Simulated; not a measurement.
# TmS2P, PBEsol: a self-consistent calculation at fixed positions

Program: an electronic-structure code (development build), plane waves with its own PAW datasets. The cell is a known structure type with other elements put in, at an estimated volume. It was generated, and needn't be a real material.

## Input

Lengths are in Å, energies in eV and positions fractional. Keys for the starting density, mixing and convergence are left out.

```yaml
crystal:
  lattice:
    - [3.914651, 0.0, 0.0]
    - [-1.957326, 3.390189, 0.0]
    - [-1.957326, 1.13006, 6.587029]
  atoms:
    - { symbol: Tm, position: [0.0, 0.0, 0.0] }
    - { symbol: S, position: [0.25731, 0.74269, 0.77193] }
    - { symbol: S, position: [0.74269, 0.25731, 0.22807] }
    - { symbol: P, position: [0.5, 0.5, 0.5] }
kpoints:
  mp_grid: { grid: [5, 5, 3], shift: [0.0, 0.0, 0.0] }
magnetization:
  spin_polarized: false
scf:
  occupations: { method: fermi_dirac }
  lower_state_search: "off"
hamiltonian:
  pseudopotentials: { kind: paw }
  xc: pbesol
basis:
  ecutwfc: 420
```

## Result

- Free energy: -15307.3479 eV per cell, -3826.8370 eV per atom (its zero depends on the PAW datasets)
- Energy extrapolated to zero smearing: -15307.1687 eV per cell
- Valence electrons: 40
- k-points at the start of the run: 24
- Spin: not polarised

Electrons near each atom are the smooth valence density's integral over a sphere (radii in Å: Tm 1.40, S 1.32, P 1.39). The spheres may overlap, only waves up to 11 Å⁻¹ are summed, and the values aren't ionic charges.

| Atom | Electrons |
|---|---|
| Tm 1 | 20.96 |
| S 2 | 5.24 |
| S 3 | 5.24 |
| P 4 | 3.73 |

Long-wave Fourier components of the smooth valence density, as its integral over the cell times exp(-iG·r), in electrons:

| h k l | d, Å | Re | Im |
|---|---|---|---|
| 0 0 1 | 6.587 | 18.2 | 0.00 |
| 1 0 0 | 3.341 | 14.4 | 0.00 |
| 1 -1 -1 | 3.341 | 14.4 | 0.00 |
| 0 1 0 | 3.341 | 14.4 | 0.00 |
| 0 0 2 | 3.293 | 12.8 | 0.00 |
| 1 -1 0 | 3.207 | 12.4 | 0.00 |
| 0 1 1 | 3.207 | 12.4 | 0.00 |
| 1 0 -1 | 3.207 | 12.4 | 0.00 |
| 1 0 1 | 2.795 | 21.0 | 0.00 |
| 0 1 -1 | 2.795 | 21.0 | 0.00 |
| 1 -1 -2 | 2.795 | 21.0 | 0.00 |
| 1 -1 1 | 2.573 | 12.3 | 0.00 |
| 0 1 2 | 2.573 | 12.3 | 0.00 |
| 1 0 -2 | 2.573 | 12.3 | 0.00 |

This state isn't known to be the ground state.
